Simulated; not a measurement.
# Bi2O4Br2Sr2, a composed functional: a self-consistent calculation at fixed positions

Program: an electronic-structure code (development build), plane waves with its own PAW datasets. The cell is strained, with displaced atoms. It was generated, and needn't be a real material.

## Input

Lengths are in Å, energies in eV and positions fractional. Keys for the starting density, mixing and convergence are left out.

```yaml
crystal:
  lattice:
    - [5.571084, -0.05614, -0.007825]
    - [2.847958, -6.23915, 0.03747]
    - [0.00766, 0.036438, -5.423171]
  atoms:
    - { symbol: Bi, position: [0.03312, 0.855858, 0.768012] }
    - { symbol: Bi, position: [0.917747, 0.175818, 0.252114] }
    - { symbol: O, position: [0.262331, 0.962106, 0.029841] }
    - { symbol: O, position: [0.736512, 0.003489, 0.519018] }
    - { symbol: O, position: [0.792547, 0.967431, 0.030528] }
    - { symbol: O, position: [0.243802, 0.02503, 0.502986] }
    - { symbol: Br, position: [0.720192, 0.494056, 0.732124] }
    - { symbol: Br, position: [0.251014, 0.495889, 0.25373] }
    - { symbol: Sr, position: [0.375326, 0.233142, 0.715861] }
    - { symbol: Sr, position: [0.610588, 0.775039, 0.29102] }
kpoints:
  mp_grid: { grid: [4, 3, 4], shift: [0.5, 0.0, 0.0] }
magnetization:
  spin_polarized: false
scf:
  occupations: { method: fermi_dirac, width: 0.0833 }
  lower_state_search: "off"
hamiltonian:
  pseudopotentials: { kind: paw }
  xc: { exchange: pbe, correlation: pbe }
basis:
  ecutwfc: 420
```

## Result

- Free energy: -39724.1657 eV per cell, -3972.4166 eV per atom (its zero depends on the PAW datasets)
- Energy extrapolated to zero smearing: -39724.1657 eV per cell
- Valence electrons: 88
- k-points at the start of the run: 24
- Spin: not polarised

Electrons near each atom are the smooth valence density's integral over a sphere (radii in Å: Bi 1.40, O 0.95, Br 1.40, Sr 1.40). The spheres may overlap, only waves up to 11 Å⁻¹ are summed, and the values aren't ionic charges.

| Atom | Electrons |
|---|---|
| Bi 1 | 13.26 |
| Bi 2 | 12.83 |
| O 3 | 5.67 |
| O 4 | 5.78 |
| O 5 | 5.84 |
| O 6 | 5.72 |
| Br 7 | 6.16 |
| Br 8 | 6.15 |
| Sr 9 | 8.27 |
| Sr 10 | 8.25 |

Long-wave Fourier components of the smooth valence density, as the integral over the cell of the density times exp(-iG·r), in electrons:

| h k l | d, Å | Re | Im |
|---|---|---|---|
| 0 1 0 | 6.210 | 26.4 | -0.19 |
| 0 0 1 | 5.423 | -3.27 | -1.37 |
| 1 1 0 | 5.121 | 8.53 | 1.00 |
| 1 0 0 | 5.045 | 10.2 | 2.37 |
| 0 1 -1 | 4.112 | 4.95 | 3.83 |
| 0 1 1 | 4.058 | -3.89 | 4.14 |
| 1 1 -1 | 3.728 | 16.0 | 1.45 |
| 1 1 1 | 3.718 | -6.58 | 1.23 |
| 1 0 1 | 3.709 | 10.1 | -0.48 |
| 1 0 -1 | 3.679 | -1.86 | -1.19 |
| 1 2 0 | 3.355 | 3.06 | 0.44 |
| 1 -1 0 | 3.291 | 10.7 | 0.94 |
| 0 2 0 | 3.105 | 7.21 | 4.65 |
| 1 2 -1 | 2.865 | 29.1 | 1.36 |

This state isn't known to be the ground state.
